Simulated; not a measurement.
# PCs, PBE: a self-consistent calculation at fixed positions

Program: an electronic-structure code (development build), plane waves with its own PAW datasets. The system is an isolated atom, molecule or cluster in a periodic box.

## Input

Lengths are in Å, energies in eV and positions fractional. Keys for the starting density, mixing and convergence are left out.

```yaml
crystal:
  lattice:
    - [9.550296, 0.0, 0.0]
    - [0.0, 8.635654, 0.0]
    - [0.0, 0.0, 12.746894]
  atoms:
    - { symbol: P, position: [0.885793, 0.480864, 0.925934] }
    - { symbol: Cs, position: [0.986814, 0.232227, 0.643811] }
kpoints:
  mp_grid: { grid: [1, 1, 1], shift: [0.0, 0.0, 0.0] }
magnetization:
  spin_polarized: false
scf:
  occupations: { method: fermi_dirac }
  lower_state_search: "off"
hamiltonian:
  pseudopotentials: { kind: paw }
  xc: pbe
basis:
  ecutwfc: 420
```

## Result

- Free energy: -6422.6993 eV per cell, -3211.3497 eV per atom (its zero depends on the PAW datasets)
- Energy extrapolated to zero smearing: -6422.5194 eV per cell
- Valence electrons: 14
- k-points at the start of the run: 1
- Spin: not polarised

Electrons near each atom are the smooth valence density's integral over a sphere (radii in Å: P 1.39, Cs 1.40). The spheres may overlap, only waves up to 11 Å⁻¹ are summed, and the values aren't ionic charges.

| Atom | Electrons |
|---|---|
| P 1 | 3.84 |
| Cs 2 | 6.65 |

Long-wave Fourier components of the smooth valence density, as its integral over the cell times exp(-iG·r), in electrons:

| h k l | d, Å | Re | Im |
|---|---|---|---|
| 0 0 1 | 12.747 | -0.19 | 8.59 |
| 1 0 0 | 9.550 | 11.2 | 3.88 |
| 0 1 0 | 8.636 | -4.00 | -7.86 |
| 1 0 1 | 7.643 | -3.13 | 9.47 |
| 1 0 -1 | 7.643 | 0.58 | -4.83 |
| 0 1 1 | 7.149 | 1.23 | 2.25 |
| 0 1 -1 | 7.149 | -10.1 | 5.21 |
| 1 1 0 | 6.405 | -1.57 | -9.66 |
| 1 -1 0 | 6.405 | -3.35 | 4.24 |
| 0 0 2 | 6.373 | 0.85 | -3.00 |
| 1 1 1 | 5.723 | 3.08 | 0.92 |
| 1 1 -1 | 5.723 | -9.28 | 1.46 |
| 1 -1 1 | 5.723 | -6.95 | -7.21 |
| 1 -1 -1 | 5.723 | 0.86 | -4.38 |

This state isn't known to be the ground state.
